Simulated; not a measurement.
# CoS4W2, PBE: a self-consistent calculation at fixed positions

Program: an electronic-structure code (development build), plane waves with its own PAW datasets. The cell is a known structure type with other elements put in, at an estimated volume. It was generated, and needn't be a real material.

## Input

Lengths are in Å, energies in eV and positions fractional. Keys for the starting density, mixing and convergence are left out.

```yaml
crystal:
  lattice:
    - [0.0, 3.316364, 0.0]
    - [3.739062, -1.658182, 5.224129]
    - [2.885065, 0.0, -5.224129]
  atoms:
    - { symbol: Co, position: [0.0, 0.0, 0.0] }
    - { symbol: S, position: [0.3622, 0.7244, 0.0228] }
    - { symbol: S, position: [0.6378, 0.2756, 0.9772] }
    - { symbol: S, position: [0.1045, 0.209, 0.4411] }
    - { symbol: S, position: [0.8955, 0.791, 0.5589] }
    - { symbol: W, position: [0.2569, 0.5138, 0.3095] }
    - { symbol: W, position: [0.7431, 0.4862, 0.6905] }
kpoints:
  mp_grid: { grid: [6, 3, 4], shift: [0.0, 0.0, 0.0] }
magnetization:
  spin_polarized: false
scf:
  occupations: { method: fermi_dirac }
  lower_state_search: "off"
hamiltonian:
  pseudopotentials: { kind: paw }
  xc: pbe
basis:
  ecutwfc: 420
```

## Result

- Free energy: -29507.2909 eV per cell, -4215.3273 eV per atom (its zero depends on the PAW datasets)
- Energy extrapolated to zero smearing: -29507.2182 eV per cell
- Valence electrons: 69
- k-points at the start of the run: 38
- Spin: not polarised

Electrons near each atom are the smooth valence density's integral over a sphere (radii in Å: Co 1.39, S 1.32, W 1.40). The spheres may overlap, only waves up to 11 Å⁻¹ are summed, and the values aren't ionic charges.

| Atom | Electrons |
|---|---|
| Co 1 | 16.64 |
| S 2 | 5.47 |
| S 3 | 5.47 |
| S 4 | 5.60 |
| S 5 | 5.60 |
| W 6 | 12.57 |
| W 7 | 12.57 |

Long-wave Fourier components of the smooth valence density, as its integral over the cell times exp(-iG·r), in electrons:

| h k l | d, Å | Re | Im |
|---|---|---|---|
| 0 1 0 | 5.799 | -6.52 | 0.00 |
| 0 0 1 | 5.387 | 7.59 | 0.00 |
| 0 1 -1 | 5.224 | 19.8 | 0.00 |
| 0 1 1 | 3.301 | 16.8 | 0.00 |
| 0 2 -1 | 3.189 | 10.3 | 0.00 |
| 1 0 0 | 3.189 | 13.1 | 0.00 |
| 1 -1 0 | 3.189 | 13.1 | 0.00 |
| 0 1 -2 | 2.982 | 19.3 | 0.00 |
| 0 2 0 | 2.899 | 17.3 | 0.00 |
| 1 0 -1 | 2.898 | 20.5 | 0.00 |
| 1 -1 1 | 2.898 | 20.5 | 0.00 |
| 0 0 2 | 2.693 | 9.81 | 0.00 |
| 0 2 -2 | 2.612 | -5.54 | 0.00 |
| 1 0 1 | 2.612 | -6.25 | 0.00 |

This state isn't known to be the ground state.
